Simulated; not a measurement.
# S6N4O4, r2SCAN: a self-consistent calculation at fixed positions

Program: an electronic-structure code (development build), plane waves with its own PAW datasets. The cell is a slab in vacuum. It was generated, and needn't be a real material.

## Input

Lengths are in Å, energies in eV and positions fractional. Keys for the starting density, mixing and convergence are left out.

```yaml
crystal:
  lattice:
    - [8.742604, 0.0, 0.0]
    - [0.822792, 6.69115, 0.0]
    - [0.0, 0.0, 20.9110962]
  atoms:
    - { symbol: S, position: [0.246866, 0.885135, 0.47251505] }
    - { symbol: S, position: [0.68166, 0.635756, 0.41045778] }
    - { symbol: S, position: [0.597611, 0.157967, 0.5248279] }
    - { symbol: S, position: [0.168538, 0.403493, 0.59351725] }
    - { symbol: "N", position: [0.109154, 0.822039, 0.43787483] }
    - { symbol: "N", position: [0.841629, 0.698637, 0.40648276] }
    - { symbol: "N", position: [0.744692, 0.22785, 0.55913669] }
    - { symbol: "N", position: [0.00291, 0.349779, 0.59203461] }
    - { symbol: O, position: [0.233996, 0.90222, 0.54505205] }
    - { symbol: O, position: [0.60548, 0.646964, 0.47266633] }
    - { symbol: O, position: [0.613729, 0.133322, 0.45081601] }
    - { symbol: O, position: [0.253375, 0.407933, 0.5245584] }
    - { symbol: S, position: [0.942755, 0.760863, 0.47090083] }
    - { symbol: S, position: [0.905908, 0.277854, 0.52584822] }
kpoints:
  mp_grid: { grid: [2, 3, 1], shift: [0.0, 0.0, 0.0] }
magnetization:
  spin_polarized: false
scf:
  occupations: { method: gaussian, width: 0.2529 }
  lower_state_search: "off"
hamiltonian:
  pseudopotentials: { kind: paw }
  xc: r2scan
efield:
  axis: 3
  dipole_correction: true
basis:
  ecutwfc: 500
```

## Result

- Free energy: -9238.2760 eV per cell, -659.8769 eV per atom (its zero depends on the PAW datasets)
- Energy extrapolated to zero smearing: -9238.2760 eV per cell
- Valence electrons: 80
- k-points at the start of the run: 4
- Spin: not polarised

Electrons near each atom are the smooth valence density's integral over a sphere (radii in Å: S 1.32, N 1.02, O 0.95). The spheres may overlap, only waves up to 11 Å⁻¹ are summed, and the values aren't ionic charges.

| Atom | Electrons |
|---|---|
| S 1 | 6.94 |
| S 2 | 7.26 |
| S 3 | 6.50 |
| S 4 | 6.46 |
| N 5 | 5.26 |
| N 6 | 5.27 |
| N 7 | 5.19 |
| N 8 | 5.18 |
| O 9 | 5.77 |
| O 10 | 5.87 |
| O 11 | 5.71 |
| O 12 | 5.63 |
| S 13 | 5.89 |
| S 14 | 5.95 |

Long-wave Fourier components of the smooth valence density, as its integral over the cell times exp(-iG·r), in electrons:

| h k l | d, Å | Re | Im |
|---|---|---|---|
| 0 0 1 | 20.911 | -73.7 | -0.48 |
| 0 0 2 | 10.456 | 57.0 | 0.90 |
| 1 0 0 | 8.677 | 7.90 | 4.20 |
| 1 0 1 | 8.015 | 0.80 | 0.20 |
| 1 0 -1 | 8.015 | -13.5 | -7.05 |
| 0 0 3 | 6.970 | -35.3 | -1.16 |
| 0 1 0 | 6.691 | -2.64 | 0.83 |
| 1 0 2 | 6.677 | -9.41 | -4.59 |
| 1 0 -2 | 6.677 | 14.0 | 7.33 |
| 0 1 1 | 6.373 | 14.3 | -2.72 |
| 0 1 -1 | 6.373 | -11.6 | 1.48 |
| 1 1 0 | 5.642 | -0.14 | -0.01 |
| 0 1 2 | 5.636 | -20.1 | 3.63 |
| 0 1 -2 | 5.636 | 23.8 | -3.44 |

This state isn't known to be the ground state.
